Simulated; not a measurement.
# F6I2Sn4, BLYP: a self-consistent calculation at fixed positions

Program: an electronic-structure code (development build), plane waves with its own PAW datasets. The cell is a slab in vacuum. It was generated, and needn't be a real material.

## Input

Lengths are in Å, energies in eV and positions fractional. Keys for the starting density, mixing and convergence are left out.

```yaml
crystal:
  lattice:
    - [9.435167, 0.0, 0.0]
    - [2.758668, 9.686564, 0.0]
    - [0.0, 0.0, 19.28067294]
  atoms:
    - { symbol: F, position: [0.754995, 0.60494, 0.51474562] }
    - { symbol: F, position: [0.661564, 0.137917, 0.5520553] }
    - { symbol: F, position: [0.629614, 0.980491, 0.44810588] }
    - { symbol: F, position: [0.539573, 0.511534, 0.48184186] }
    - { symbol: I, position: [0.048878, 0.287351, 0.46752887] }
    - { symbol: I, position: [0.234758, 0.836284, 0.53169016] }
    - { symbol: F, position: [0.456958, 0.268693, 0.44085598] }
    - { symbol: F, position: [0.828325, 0.861556, 0.55914402] }
    - { symbol: Sn, position: [0.318291, 0.457626, 0.44147172] }
    - { symbol: Sn, position: [0.862263, 0.990831, 0.49386119] }
    - { symbol: Sn, position: [0.431283, 0.133093, 0.50267774] }
    - { symbol: Sn, position: [0.970477, 0.670122, 0.55417497] }
kpoints:
  mp_grid: { grid: [2, 2, 1], shift: [0.5, 0.0, 0.0] }
magnetization:
  spin_polarized: false
scf:
  occupations: { method: fermi_dirac }
  lower_state_search: "off"
hamiltonian:
  pseudopotentials: { kind: paw }
  xc: blyp
efield:
  axis: 3
  dipole_correction: true
basis:
  ecutwfc: 420
```

## Result

- Free energy: -44088.1272 eV per cell, -3674.0106 eV per atom (its zero depends on the PAW datasets)
- Energy extrapolated to zero smearing: -44088.1250 eV per cell
- Valence electrons: 132
- k-points at the start of the run: 2
- Spin: not polarised

Electrons near each atom are the smooth valence density's integral over a sphere (radii in Å: F 0.96, I 1.40, Sn 1.40). The spheres may overlap, only waves up to 11 Å⁻¹ are summed, and the values aren't ionic charges.

| Atom | Electrons |
|---|---|
| F 1 | 6.54 |
| F 2 | 6.64 |
| F 3 | 6.64 |
| F 4 | 6.54 |
| I 5 | 15.03 |
| I 6 | 15.03 |
| F 7 | 6.82 |
| F 8 | 6.80 |
| Sn 9 | 12.03 |
| Sn 10 | 12.18 |
| Sn 11 | 12.23 |
| Sn 12 | 12.00 |

Long-wave Fourier components of the smooth valence density, as the integral over the cell of the density times exp(-iG·r), in electrons:

| h k l | d, Å | Re | Im |
|---|---|---|---|
| 0 0 1 | 19.281 | -126 | -0.86 |
| 0 1 0 | 9.687 | 9.91 | -4.00 |
| 0 0 2 | 9.640 | 110 | 1.52 |
| 1 0 0 | 9.074 | 2.25 | -1.60 |
| 0 1 1 | 8.656 | -23.2 | 9.74 |
| 0 1 -1 | 8.656 | 3.17 | -1.80 |
| 1 0 1 | 8.210 | -7.86 | 8.60 |
| 1 0 -1 | 8.210 | 3.67 | -6.02 |
| 1 1 0 | 7.769 | -8.17 | 32.3 |
| 1 1 1 | 7.206 | 7.26 | -28.2 |
| 1 1 -1 | 7.206 | 7.76 | -31.0 |
| 0 1 2 | 6.833 | 34.5 | -14.4 |
| 0 1 -2 | 6.833 | -14.0 | 6.64 |
| 1 0 2 | 6.608 | 12.0 | -13.6 |

This state isn't known to be the ground state.
